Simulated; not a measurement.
# Te2O2Br2, LDA: a self-consistent calculation at fixed positions

Program: an electronic-structure code (development build), plane waves with its own PAW datasets. The cell is a known structure type with other elements put in, at an estimated volume. It was generated, and needn't be a real material.

## Input

Lengths are in Å, energies in eV and positions fractional. Keys for the starting density, mixing and convergence are left out.

```yaml
crystal:
  lattice:
    - [3.945026, 0.0, 0.0]
    - [0.0, 3.945026, 0.0]
    - [0.0, 0.0, 8.949021]
  atoms:
    - { symbol: Te, position: [0.0, 0.5, 0.13] }
    - { symbol: Te, position: [0.5, 0.0, 0.87] }
    - { symbol: O, position: [0.0, 0.0, 0.0] }
    - { symbol: O, position: [0.5, 0.5, 0.0] }
    - { symbol: Br, position: [0.0, 0.5, 0.67] }
    - { symbol: Br, position: [0.5, 0.0, 0.33] }
kpoints:
  mp_grid: { grid: [5, 5, 2], shift: [0.0, 0.0, 0.0] }
magnetization:
  spin_polarized: false
scf:
  occupations: { method: fermi_dirac, width: 0.0969 }
  lower_state_search: "off"
hamiltonian:
  pseudopotentials: { kind: paw }
  xc: lda
basis:
  ecutwfc: 420
```

## Result

- Free energy: -20149.3434 eV per cell, -3358.2239 eV per atom (its zero depends on the PAW datasets)
- Energy extrapolated to zero smearing: -20149.2985 eV per cell
- Valence electrons: 58
- k-points at the start of the run: 12
- Spin: not polarised

Electrons near each atom are the smooth valence density's integral over a sphere (radii in Å: Te 1.40, O 0.95, Br 1.40). The spheres may overlap, only waves up to 11 Å⁻¹ are summed, and the values aren't ionic charges.

| Atom | Electrons |
|---|---|
| Te 1 | 13.80 |
| Te 2 | 13.80 |
| O 3 | 5.55 |
| O 4 | 5.55 |
| Br 5 | 5.92 |
| Br 6 | 5.92 |

Long-wave Fourier components of the smooth valence density, as its integral over the cell times exp(-iG·r), in electrons:

| h k l | d, Å | Re | Im |
|---|---|---|---|
| 0 0 1 | 8.949 | 25.6 | 0.00 |
| 0 0 2 | 4.474 | 3.86 | 0.00 |
| 0 1 1 | 3.610 | 0.00 | 8.81 |
| 0 1 -1 | 3.610 | 0.00 | -8.81 |
| 1 0 1 | 3.610 | 0.00 | -8.81 |
| 1 0 -1 | 3.610 | 0.00 | 8.81 |
| 0 0 3 | 2.983 | 0.14 | 0.00 |
| 0 1 2 | 2.959 | 0.00 | 22.8 |
| 0 1 -2 | 2.959 | 0.00 | -22.8 |
| 1 0 2 | 2.959 | 0.00 | -22.8 |
| 1 0 -2 | 2.959 | 0.00 | 22.8 |
| 1 1 0 | 2.790 | -13.9 | 0.00 |
| 1 -1 0 | 2.790 | -13.9 | 0.00 |
| 1 1 1 | 2.663 | -1.28 | 0.00 |

This state isn't known to be the ground state.
